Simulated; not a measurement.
# Pd5Lu2B2, PBE: a self-consistent calculation at fixed positions

Program: an electronic-structure code (development build), plane waves with its own PAW datasets. The cell is a crystal's, with a point defect. It was generated, and needn't be a real material.

## Input

Lengths are in Å, energies in eV and positions fractional. Keys for the starting density, mixing and convergence are left out.

```yaml
crystal:
  lattice:
    - [4.120553, 0.210215, -4.028304]
    - [0.111618, 4.118064, -0.098597]
    - [4.195327, 0.013021, 4.103078]
  atoms:
    - { symbol: Pd, position: [0.259416, 0.509443, 0.737237] }
    - { symbol: Pd, position: [0.749564, 0.511547, 0.259547] }
    - { symbol: Pd, position: [0.48608, 0.994557, 0.998867] }
    - { symbol: Pd, position: [0.244088, 0.520602, 0.238058] }
    - { symbol: Pd, position: [0.74198, 0.497035, 0.73612] }
    - { symbol: Lu, position: [0.005467, 0.004376, 0.000281] }
    - { symbol: Lu, position: [0.503993, 0.998035, 0.49607] }
    - { symbol: B, position: [0.996536, 0.514702, 0.509268] }
    - { symbol: B, position: [0.501967, 0.507789, 0.98658] }
kpoints:
  mp_grid: { grid: [3, 5, 3], shift: [0.5, 0.0, 0.0] }
magnetization:
  spin_polarized: false
scf:
  occupations: { method: fermi_dirac, width: 0.0307 }
  lower_state_search: "off"
hamiltonian:
  pseudopotentials: { kind: paw }
  xc: pbe
basis:
  ecutwfc: 420
```

## Result

- Free energy: -64644.7273 eV per cell, -7182.7475 eV per atom (its zero depends on the PAW datasets)
- Energy extrapolated to zero smearing: -64644.7173 eV per cell
- Valence electrons: 146
- k-points at the start of the run: 23
- Spin: not polarised

Electrons near each atom are the smooth valence density's integral over a sphere (radii in Å: Pd 1.40, Lu 1.40, B 1.15). The spheres may overlap, only waves up to 11 Å⁻¹ are summed, and the values aren't ionic charges.

| Atom | Electrons |
|---|---|
| Pd 1 | 17.72 |
| Pd 2 | 17.63 |
| Pd 3 | 17.74 |
| Pd 4 | 17.67 |
| Pd 5 | 17.80 |
| Lu 6 | 22.90 |
| Lu 7 | 22.94 |
| B 8 | 3.10 |
| B 9 | 3.52 |

Long-wave Fourier components of the smooth valence density, as its integral over the cell times exp(-iG·r), in electrons:

| h k l | d, Å | Re | Im |
|---|---|---|---|
| 0 0 1 | 5.867 | 13.5 | -0.17 |
| 1 0 0 | 5.750 | -17.0 | -1.50 |
| 1 0 1 | 4.153 | 22.1 | -6.22 |
| 0 1 0 | 4.110 | -6.26 | 3.90 |
| 1 0 -1 | 4.062 | 21.9 | -2.71 |
| 1 1 0 | 3.464 | -10.1 | -2.56 |
| 0 1 1 | 3.371 | 16.6 | -1.04 |
| 0 1 -1 | 3.361 | 12.5 | 0.38 |
| 1 -1 0 | 3.235 | -13.0 | -0.37 |
| 1 1 1 | 3.004 | 25.3 | 1.05 |
| 1 1 -1 | 2.962 | 25.1 | -3.45 |
| 0 0 2 | 2.933 | 2.68 | -3.17 |
| 2 0 0 | 2.875 | 2.16 | -0.73 |
| 1 -1 1 | 2.845 | 24.1 | 2.10 |

This state isn't known to be the ground state.
